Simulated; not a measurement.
# F10P2, r2SCAN: a self-consistent calculation at fixed positions

Program: an electronic-structure code (development build), plane waves with its own PAW datasets. The cell is a crystal's, with a point defect. It was generated, and needn't be a real material.

## Input

Lengths are in Å, energies in eV and positions fractional. Keys for the starting density, mixing and convergence are left out.

```yaml
crystal:
  lattice:
    - [3.07079, 5.089108, 0.006447]
    - [-2.84635, 4.959527, 0.022886]
    - [-0.01827, 0.018822, 6.427755]
  atoms:
    - { symbol: F, position: [0.345091, 0.32931, 0.976524] }
    - { symbol: F, position: [0.671692, 0.647781, 0.485431] }
    - { symbol: F, position: [0.340212, 0.314035, 0.5239] }
    - { symbol: F, position: [0.701616, 0.649909, 0.017262] }
    - { symbol: F, position: [0.179622, 0.168261, 0.253244] }
    - { symbol: F, position: [0.82617, 0.334942, 0.763308] }
    - { symbol: F, position: [0.648414, 0.178764, 0.249184] }
    - { symbol: F, position: [0.830117, 0.834455, 0.740472] }
    - { symbol: P, position: [0.149588, 0.665556, 0.241317] }
    - { symbol: F, position: [0.347682, 0.841399, 0.750987] }
    - { symbol: P, position: [0.327239, 0.341089, 0.241473] }
    - { symbol: F, position: [0.681931, 0.668603, 0.75241] }
kpoints:
  mp_grid: { grid: [4, 4, 3], shift: [0.0, 0.0, 0.0] }
magnetization:
  spin_polarized: false
scf:
  occupations: { method: fermi_dirac }
  lower_state_search: "off"
hamiltonian:
  pseudopotentials: { kind: paw }
  xc: r2scan
basis:
  ecutwfc: 500
```

## Result

- Free energy: -9587.0597 eV per cell, -798.9216 eV per atom (its zero depends on the PAW datasets)
- Energy extrapolated to zero smearing: -9586.9543 eV per cell
- Valence electrons: 80
- k-points at the start of the run: 26
- Spin: not polarised

Electrons near each atom are the smooth valence density's integral over a sphere (radii in Å: F 0.96, P 1.39). The spheres may overlap, only waves up to 11 Å⁻¹ are summed, and the values aren't ionic charges.

| Atom | Electrons |
|---|---|
| F 1 | 6.69 |
| F 2 | 6.47 |
| F 3 | 6.64 |
| F 4 | 6.49 |
| F 5 | 6.79 |
| F 6 | 6.45 |
| F 7 | 6.75 |
| F 8 | 6.48 |
| P 9 | 4.76 |
| F 10 | 6.45 |
| P 11 | 8.21 |
| F 12 | 6.45 |

Long-wave Fourier components of the smooth valence density, as the integral over the cell of the density times exp(-iG·r), in electrons:

| h k l | d, Å | Re | Im |
|---|---|---|---|
| 0 0 1 | 6.428 | 0.54 | 6.17 |
| 1 0 0 | 5.197 | -12.9 | 6.54 |
| 1 1 0 | 5.021 | -15.1 | -4.70 |
| 0 1 0 | 4.999 | -10.2 | -1.88 |
| 1 0 -1 | 4.045 | 14.0 | 0.77 |
| 1 0 1 | 4.037 | -12.2 | 0.50 |
| 1 1 1 | 3.968 | 12.6 | 0.07 |
| 0 1 1 | 3.961 | -19.0 | -2.64 |
| 1 1 -1 | 3.945 | -12.3 | 0.99 |
| 0 1 -1 | 3.931 | 16.7 | 2.22 |
| 0 0 2 | 3.214 | -14.9 | -0.01 |
| 2 1 0 | 2.970 | 12.9 | -0.96 |
| 1 -1 0 | 2.956 | 20.4 | -5.26 |
| 1 2 0 | 2.859 | 20.1 | -0.09 |

This state isn't known to be the ground state.
